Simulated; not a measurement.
# S8P4Cu2K2, r2SCAN: a self-consistent calculation at fixed positions

Program: an electronic-structure code (development build), plane waves with its own PAW datasets. The cell is a known structure type with other elements put in, then strained and with its atoms displaced. It was generated, and needn't be a real material.

## Input

Lengths are in Å, energies in eV and positions fractional. Keys for the starting density, mixing and convergence are left out.

```yaml
crystal:
  lattice:
    - [3.818615, 0.021214, 0.031499]
    - [1.87342, -6.457859, 0.032606]
    - [-0.108291, 0.034256, -13.690337]
  atoms:
    - { symbol: S, position: [0.317951, 0.432535, 0.383517] }
    - { symbol: S, position: [0.721433, 0.489658, 0.894639] }
    - { symbol: S, position: [0.737102, 0.550957, 0.609466] }
    - { symbol: S, position: [0.348194, 0.431454, 0.082718] }
    - { symbol: P, position: [0.353707, 0.286093, 0.930188] }
    - { symbol: P, position: [0.578712, 0.765267, 0.431525] }
    - { symbol: P, position: [0.650683, 0.729543, 0.050034] }
    - { symbol: P, position: [0.339499, 0.261037, 0.576288] }
    - { symbol: S, position: [0.424196, 0.1333, 0.752442] }
    - { symbol: S, position: [0.570097, 0.806769, 0.280621] }
    - { symbol: S, position: [0.029139, 0.996602, 0.015048] }
    - { symbol: S, position: [0.917022, 0.001053, 0.536435] }
    - { symbol: Cu, position: [0.793038, 0.313669, 0.741916] }
    - { symbol: Cu, position: [0.192856, 0.669849, 0.276277] }
    - { symbol: K, position: [0.091611, 0.812038, 0.752734] }
    - { symbol: K, position: [0.900546, 0.219369, 0.258036] }
kpoints:
  mp_grid: { grid: [5, 3, 2], shift: [0.0, 0.0, 0.0] }
magnetization:
  spin_polarized: false
scf:
  occupations: { method: fermi_dirac, width: 0.0522 }
  lower_state_search: "off"
hamiltonian:
  pseudopotentials: { kind: paw }
  xc: r2scan
basis:
  ecutwfc: 500
```

## Result

- Free energy: -26630.3307 eV per cell, -1664.3957 eV per atom (its zero depends on the PAW datasets)
- Energy extrapolated to zero smearing: -26630.3188 eV per cell
- Valence electrons: 124
- k-points at the start of the run: 16
- Spin: not polarised

Electrons near each atom are the smooth valence density's integral over a sphere (radii in Å: S 1.32, P 1.39, Cu 1.40, K 1.40). The spheres may overlap, only waves up to 11 Å⁻¹ are summed, and the values aren't ionic charges.

| Atom | Electrons |
|---|---|
| S 1 | 5.33 |
| S 2 | 5.33 |
| S 3 | 5.18 |
| S 4 | 5.24 |
| P 5 | 4.32 |
| P 6 | 4.19 |
| P 7 | 3.89 |
| P 8 | 3.95 |
| S 9 | 5.51 |
| S 10 | 5.93 |
| S 11 | 5.08 |
| S 12 | 5.12 |
| Cu 13 | 18.85 |
| Cu 14 | 19.28 |
| K 15 | 7.92 |
| K 16 | 7.86 |

Long-wave Fourier components of the smooth valence density, as its integral over the cell times exp(-iG·r), in electrons:

| h k l | d, Å | Re | Im |
|---|---|---|---|
| 0 0 1 | 13.689 | -4.18 | 2.35 |
| 0 0 2 | 6.844 | -34.3 | 4.89 |
| 0 1 0 | 6.468 | -16.2 | -3.11 |
| 0 1 -1 | 5.860 | -28.2 | -7.59 |
| 0 1 1 | 5.836 | 27.5 | 0.48 |
| 0 1 -2 | 4.713 | 15.3 | 5.61 |
| 0 1 2 | 4.689 | 3.07 | -3.05 |
| 0 0 3 | 4.563 | 18.2 | -0.83 |
| 0 1 -3 | 3.738 | 9.57 | 8.22 |
| 0 1 3 | 3.719 | -21.2 | 2.81 |
| 1 0 0 | 3.673 | 9.25 | 1.69 |
| 1 1 0 | 3.651 | 26.8 | 1.24 |
| 1 0 -1 | 3.560 | 24.4 | -1.13 |
| 1 1 -1 | 3.543 | -15.4 | -3.41 |

This state isn't known to be the ground state.
